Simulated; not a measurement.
# Mg4Te8, PBE: a self-consistent calculation at fixed positions

Program: an electronic-structure code (development build), plane waves with its own PAW datasets. The cell is strained, with displaced atoms. It was generated, and needn't be a real material.

## Input

Lengths are in Å, energies in eV and positions fractional. Keys for the starting density, mixing and convergence are left out.

```yaml
crystal:
  lattice:
    - [6.884777, 0.013802, 0.05408]
    - [0.013802, 7.140947, 0.109204]
    - [0.05408, 0.109204, 7.175755]
  atoms:
    - { symbol: Mg, position: [0.974006, 0.97634, 0.027533] }
    - { symbol: Mg, position: [0.514004, 0.000249, 0.456402] }
    - { symbol: Mg, position: [0.485464, 0.484447, 0.979152] }
    - { symbol: Mg, position: [0.037027, 0.499359, 0.524694] }
    - { symbol: Te, position: [0.42529, 0.396416, 0.385235] }
    - { symbol: Te, position: [0.071068, 0.600678, 0.899269] }
    - { symbol: Te, position: [0.903158, 0.118156, 0.614795] }
    - { symbol: Te, position: [0.637899, 0.891161, 0.149723] }
    - { symbol: Te, position: [0.599037, 0.599403, 0.617927] }
    - { symbol: Te, position: [0.87029, 0.355698, 0.119971] }
    - { symbol: Te, position: [0.099643, 0.889202, 0.424978] }
    - { symbol: Te, position: [0.364478, 0.153947, 0.908306] }
kpoints:
  mp_grid: { grid: [3, 3, 3], shift: [0.0, 0.5, 0.5] }
magnetization:
  spin_polarized: false
scf:
  occupations: { method: fermi_dirac }
  lower_state_search: "off"
hamiltonian:
  pseudopotentials: { kind: paw }
  xc: pbe
basis:
  ecutwfc: 420
```

## Result

- Free energy: -63539.2432 eV per cell, -5294.9369 eV per atom (its zero depends on the PAW datasets)
- Energy extrapolated to zero smearing: -63539.2240 eV per cell
- Valence electrons: 168
- k-points at the start of the run: 14
- Spin: not polarised

Electrons near each atom are the smooth valence density's integral over a sphere (radii in Å: Mg 1.40, Te 1.40). The spheres may overlap, only waves up to 11 Å⁻¹ are summed, and the values aren't ionic charges.

| Atom | Electrons |
|---|---|
| Mg 1 | 8.96 |
| Mg 2 | 8.94 |
| Mg 3 | 8.96 |
| Mg 4 | 8.83 |
| Te 5 | 14.22 |
| Te 6 | 14.17 |
| Te 7 | 14.21 |
| Te 8 | 14.20 |
| Te 9 | 14.21 |
| Te 10 | 14.13 |
| Te 11 | 14.23 |
| Te 12 | 14.08 |

Long-wave Fourier components of the smooth valence density, as its integral over the cell times exp(-iG·r), in electrons:

| h k l | d, Å | Re | Im |
|---|---|---|---|
| 0 0 1 | 7.173 | -2.10 | -3.38 |
| 0 1 0 | 7.138 | -2.66 | -6.00 |
| 1 0 0 | 6.884 | 2.64 | 5.35 |
| 0 1 1 | 5.138 | -2.07 | -15.0 |
| 1 0 1 | 5.005 | 9.30 | 8.53 |
| 0 1 -1 | 4.984 | -3.03 | 4.00 |
| 1 1 0 | 4.964 | 5.37 | 7.87 |
| 1 -1 0 | 4.946 | 9.17 | -0.23 |
| 1 0 -1 | 4.929 | -3.83 | -4.83 |
| 1 1 1 | 4.145 | -12.1 | 5.17 |
| 1 -1 -1 | 4.091 | -9.71 | -7.12 |
| 1 -1 1 | 4.053 | -2.57 | 1.23 |
| 1 1 -1 | 4.022 | -17.4 | 3.73 |
| 0 0 2 | 3.586 | 43.1 | -1.91 |

This state isn't known to be the ground state.
